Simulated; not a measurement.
# NbKO3, a composed functional: a self-consistent calculation at fixed positions

Program: an electronic-structure code (development build), plane waves with its own PAW datasets. The cell matches entry 2310011 of the Crystallography Open Database, at 0.977 times its volume per atom.

## Input

Lengths are in Å, energies in eV and positions fractional. Keys for the starting density, mixing and convergence are left out.

```yaml
crystal:
  lattice:
    - [-2.826845, 0.0, 2.838257]
    - [0.0, -3.940811, 0.0]
    - [2.826845, 0.0, 2.838257]
  atoms:
    - { symbol: Nb, position: [0.0, 0.0, 0.0], spin: 1.0 }
    - { symbol: K, position: [0.517, 0.5, 0.517] }
    - { symbol: O, position: [0.021, 0.5, 0.021] }
    - { symbol: O, position: [0.031, 0.0, 0.539] }
    - { symbol: O, position: [0.539, 0.0, 0.031] }
kpoints:
  mp_grid: { grid: [3, 3, 3], shift: [0, 0, 0] }
magnetization:
  spin_polarized: true
scf:
  occupations: { method: fermi_dirac }
hamiltonian:
  pseudopotentials: { kind: paw }
  xc:
    exchange: pbe
    correlation: pbe
    exx: { coeff: 0.296, omega: 0.294 }
basis:
  ecutwfc: 420
```

## Result

The hybrid ran on the mesh above. Its free energy and density were then corrected to a 5×5×5 mesh, by adding the change that a PBE run showed between the two meshes.

- Free energy: -7800.2505 eV per cell, -1560.0501 eV per atom (its zero depends on the PAW datasets)
- Valence electrons: 40
- k-points at the start of the run: 8
- Spin: collinear, with every site's spin moment under 0.01 μB

Electrons near each atom are the smooth valence density's integral over a sphere (radii in Å: Nb 1.40, K 1.40, O 0.95). The spheres may overlap, only waves up to 11 Å⁻¹ are summed, and the values aren't ionic charges.

| Atom | Electrons |
|---|---|
| Nb 1 | 12.14 |
| K 2 | 7.93 |
| O 3 | 5.83 |
| O 4 | 5.83 |
| O 5 | 5.83 |

Long-wave Fourier components of the smooth valence density, as its integral over the cell times exp(-iG·r), in electrons:

| h k l | d, Å | Re | Im |
|---|---|---|---|
| 0 0 1 | 4.006 | 7.40 | 0.28 |
| 1 0 0 | 4.006 | 7.40 | 0.28 |
| 0 1 0 | 3.941 | 7.25 | 0.00 |
| 1 0 1 | 2.838 | 7.17 | 1.66 |
| 1 0 -1 | 2.827 | 6.55 | 0.00 |
| 0 1 1 | 2.809 | 6.54 | 0.33 |
| 0 1 -1 | 2.809 | 6.54 | -0.33 |
| 1 1 0 | 2.809 | 6.54 | 0.33 |
| 1 -1 0 | 2.809 | 6.54 | 0.33 |
| 1 1 1 | 2.303 | -9.01 | 4.90 |
| 1 -1 1 | 2.303 | -9.01 | 4.90 |
| 1 1 -1 | 2.297 | -9.90 | 0.00 |
| 1 -1 -1 | 2.297 | -9.90 | 0.00 |
| 0 0 2 | 2.003 | 15.1 | -4.09 |

This state isn't known to be the ground state.
